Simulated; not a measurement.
# K2In2Te4, PBE: a self-consistent calculation at fixed positions

Program: an electronic-structure code (development build), plane waves with its own PAW datasets. The cell matches entry 2001367 of the Crystallography Open Database, at 0.987 times its volume per atom.

## Input

Lengths are in Å, energies in eV and positions fractional. Keys for the starting density, mixing and convergence are left out.

```yaml
crystal:
  lattice:
    - [-4.280573, 4.280573, 3.640329]
    - [4.280573, -4.280573, 3.640329]
    - [4.280573, 4.280573, -3.640329]
  atoms:
    - { symbol: K, position: [0.25, 0.25, 0.0] }
    - { symbol: K, position: [0.75, 0.75, 0.0] }
    - { symbol: In, position: [0.75, 0.25, 0.5] }
    - { symbol: In, position: [0.25, 0.75, 0.5] }
    - { symbol: Te, position: [0.17544, 0.32456, 0.5] }
    - { symbol: Te, position: [0.32456, 0.82456, 0.14912] }
    - { symbol: Te, position: [0.82456, 0.67544, 0.5] }
    - { symbol: Te, position: [0.67544, 0.17544, 0.85088] }
kpoints:
  mp_grid: { grid: [3, 3, 3], shift: [0.5, 0.5, 0.5] }
magnetization:
  spin_polarized: false
scf:
  occupations: { method: fermi_dirac }
  lower_state_search: "off"
hamiltonian:
  pseudopotentials: { kind: paw }
  xc: pbe
basis:
  ecutwfc: 420
```

## Result

- Free energy: -42196.6135 eV per cell, -5274.5767 eV per atom (its zero depends on the PAW datasets)
- Energy extrapolated to zero smearing: -42196.6132 eV per cell
- Valence electrons: 108
- k-points at the start of the run: 6
- Spin: not polarised

Electrons near each atom are the smooth valence density's integral over a sphere (radii in Å: K 1.40, In 1.40, Te 1.40). The spheres may overlap, only waves up to 11 Å⁻¹ are summed, and the values aren't ionic charges.

| Atom | Electrons |
|---|---|
| K 1 | 7.83 |
| K 2 | 7.83 |
| In 3 | 11.47 |
| In 4 | 11.47 |
| Te 5 | 14.16 |
| Te 6 | 14.16 |
| Te 7 | 14.16 |
| Te 8 | 14.16 |

Long-wave Fourier components of the smooth valence density, as its integral over the cell times exp(-iG·r), in electrons:

| h k l | d, Å | Re | Im |
|---|---|---|---|
| 1 -1 0 | 6.054 | -18.4 | 0.00 |
| 0 0 1 | 6.054 | -18.4 | 0.00 |
| 1 -1 -1 | 4.281 | 3.55 | 0.00 |
| 1 -1 1 | 4.281 | 3.55 | 0.00 |
| 1 1 -1 | 3.640 | 14.9 | 0.00 |
| 0 1 1 | 3.389 | 29.9 | 0.00 |
| 1 -2 0 | 3.389 | -29.9 | 0.00 |
| 2 -1 -1 | 3.389 | -29.9 | 0.00 |
| 0 1 -2 | 3.389 | -29.9 | 0.00 |
| 1 0 1 | 3.389 | -29.9 | 0.00 |
| 1 0 -2 | 3.389 | 29.9 | 0.00 |
| 1 -2 1 | 3.389 | 29.9 | 0.00 |
| 2 -1 0 | 3.389 | 29.9 | 0.00 |
| 0 2 -1 | 3.120 | -2.80 | 0.00 |

This state isn't known to be the ground state.
